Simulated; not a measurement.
# Li2Ta2Ge2Si10, r2SCAN: a self-consistent calculation at fixed positions

Program: an electronic-structure code (development build), plane waves with its own PAW datasets. The cell is a known structure type with other elements put in, at an estimated volume. It was generated, and needn't be a real material.

## Input

Lengths are in Å, energies in eV and positions fractional. Keys for the starting density, mixing and convergence are left out.

```yaml
crystal:
  lattice:
    - [4.327211, 4.636449, 0.0]
    - [4.327211, -4.636449, 0.0]
    - [4.218947, 0.0, -7.443331]
  atoms:
    - { symbol: Li, position: [0.3128, 0.6872, 0.25] }
    - { symbol: Li, position: [0.6872, 0.3128, 0.75] }
    - { symbol: Ta, position: [0.0, 0.0, 0.0] }
    - { symbol: Ta, position: [0.0, 0.0, 0.5] }
    - { symbol: Ge, position: [0.36046, 0.63954, 0.75] }
    - { symbol: Ge, position: [0.63954, 0.36046, 0.25] }
    - { symbol: Si, position: [0.0673, 0.9327, 0.25] }
    - { symbol: Si, position: [0.9327, 0.0673, 0.75] }
    - { symbol: Si, position: [0.6976, 0.7006, 0.1495] }
    - { symbol: Si, position: [0.2994, 0.3024, 0.3505] }
    - { symbol: Si, position: [0.3024, 0.2994, 0.8505] }
    - { symbol: Si, position: [0.7006, 0.6976, 0.6495] }
    - { symbol: Si, position: [0.2377, 0.7639, 0.94] }
    - { symbol: Si, position: [0.2361, 0.7623, 0.56] }
    - { symbol: Si, position: [0.7623, 0.2361, 0.06] }
    - { symbol: Si, position: [0.7639, 0.2377, 0.44] }
kpoints:
  mp_grid: { grid: [3, 3, 3], shift: [0.5, 0.5, 0.0] }
magnetization:
  spin_polarized: false
scf:
  occupations: { method: fermi_dirac }
  lower_state_search: "off"
hamiltonian:
  pseudopotentials: { kind: paw }
  xc: r2scan
basis:
  ecutwfc: 500
```

## Result

- Free energy: -35267.2692 eV per cell, -2204.2043 eV per atom (its zero depends on the PAW datasets)
- Energy extrapolated to zero smearing: -35267.1785 eV per cell
- Valence electrons: 100
- k-points at the start of the run: 10
- Spin: not polarised

Electrons near each atom are the smooth valence density's integral over a sphere (radii in Å: Li 1.40, Ta 1.40, Ge 1.40, Si 1.40). The spheres may overlap, only waves up to 11 Å⁻¹ are summed, and the values aren't ionic charges.

| Atom | Electrons |
|---|---|
| Li 1 | 3.19 |
| Li 2 | 3.19 |
| Ta 3 | 12.47 |
| Ta 4 | 12.47 |
| Ge 5 | 14.59 |
| Ge 6 | 14.59 |
| Si 7 | 3.72 |
| Si 8 | 3.72 |
| Si 9 | 3.83 |
| Si 10 | 3.83 |
| Si 11 | 3.83 |
| Si 12 | 3.83 |
| Si 13 | 3.76 |
| Si 14 | 3.76 |
| Si 15 | 3.76 |
| Si 16 | 3.76 |

Long-wave Fourier components of the smooth valence density, as its integral over the cell times exp(-iG·r), in electrons:

| h k l | d, Å | Re | Im |
|---|---|---|---|
| 0 1 0 | 5.845 | 6.31 | 0.00 |
| 1 0 0 | 5.845 | 6.31 | 0.00 |
| 0 1 1 | 5.800 | -16.3 | 0.00 |
| 1 0 1 | 5.800 | 16.3 | 0.00 |
| 1 -1 0 | 4.636 | 15.3 | 0.00 |
| 1 -1 1 | 3.935 | -20.9 | 0.00 |
| 1 -1 -1 | 3.935 | 20.9 | 0.00 |
| 0 1 -1 | 3.925 | 14.4 | 0.00 |
| 1 0 -1 | 3.925 | -14.4 | 0.00 |
| 0 1 2 | 3.885 | 37.6 | 0.00 |
| 1 0 2 | 3.885 | 37.6 | 0.00 |
| 1 1 0 | 3.764 | 47.8 | 0.00 |
| 0 0 2 | 3.722 | -9.64 | 0.00 |
| 1 1 2 | 3.717 | -9.84 | 0.00 |

This state isn't known to be the ground state.
